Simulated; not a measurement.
# SiLa, a composed functional: a self-consistent calculation at fixed positions

Program: an electronic-structure code (development build), plane waves with its own PAW datasets. The cell is a known structure type with other elements put in, then strained and with its atoms displaced. It was generated, and needn't be a real material.

## Input

Lengths are in Å, energies in eV and positions fractional. Keys for the starting density, mixing and convergence are left out.

```yaml
crystal:
  lattice:
    - [3.763426, -0.027927, 0.005272]
    - [-0.027927, 3.917138, -0.041053]
    - [0.005272, -0.041053, 3.793363]
  atoms:
    - { symbol: Si, position: [0.131298, 0.962289, 0.066715] }
    - { symbol: La, position: [0.505178, 0.603766, 0.443026] }
kpoints:
  mp_grid: { grid: [5, 5, 5], shift: [0.0, 0.5, 0.0] }
magnetization:
  spin_polarized: false
scf:
  occupations: { method: fermi_dirac }
  lower_state_search: "off"
hamiltonian:
  pseudopotentials: { kind: paw }
  xc: { exchange: r2scan, correlation: pbe }
basis:
  ecutwfc: 500
```

## Result

- Free energy: -6902.9723 eV per cell, -3451.4861 eV per atom (its zero depends on the PAW datasets)
- Energy extrapolated to zero smearing: -6902.9290 eV per cell
- Valence electrons: 15
- k-points at the start of the run: 63
- Spin: not polarised

Electrons near each atom are the smooth valence density's integral over a sphere (radii in Å: Si 1.40, La 1.40). The spheres may overlap, only waves up to 11 Å⁻¹ are summed, and the values aren't ionic charges.

| Atom | Electrons |
|---|---|
| Si 1 | 3.35 |
| La 2 | 8.35 |

Long-wave Fourier components of the smooth valence density, as its integral over the cell times exp(-iG·r), in electrons:

| h k l | d, Å | Re | Im |
|---|---|---|---|
| 0 1 0 | 3.916 | -2.63 | 4.07 |
| 0 0 1 | 3.793 | -3.47 | -2.82 |
| 1 0 0 | 3.763 | -4.26 | -1.29 |
| 0 1 -1 | 2.754 | 2.34 | -2.30 |
| 1 -1 0 | 2.733 | 2.98 | 1.22 |
| 0 1 1 | 2.696 | 3.83 | -1.07 |
| 1 1 0 | 2.694 | 3.13 | -2.46 |
| 1 0 1 | 2.675 | 3.13 | 0.33 |
| 1 0 -1 | 2.668 | 3.58 | -1.49 |
| 1 -1 1 | 2.235 | -1.48 | -1.85 |
| 1 1 -1 | 2.210 | -0.96 | 1.75 |
| 1 -1 -1 | 2.200 | -1.90 | -0.56 |
| 1 1 1 | 2.183 | -1.83 | 0.56 |
| 0 2 0 | 1.958 | 0.21 | -1.22 |

This state isn't known to be the ground state.
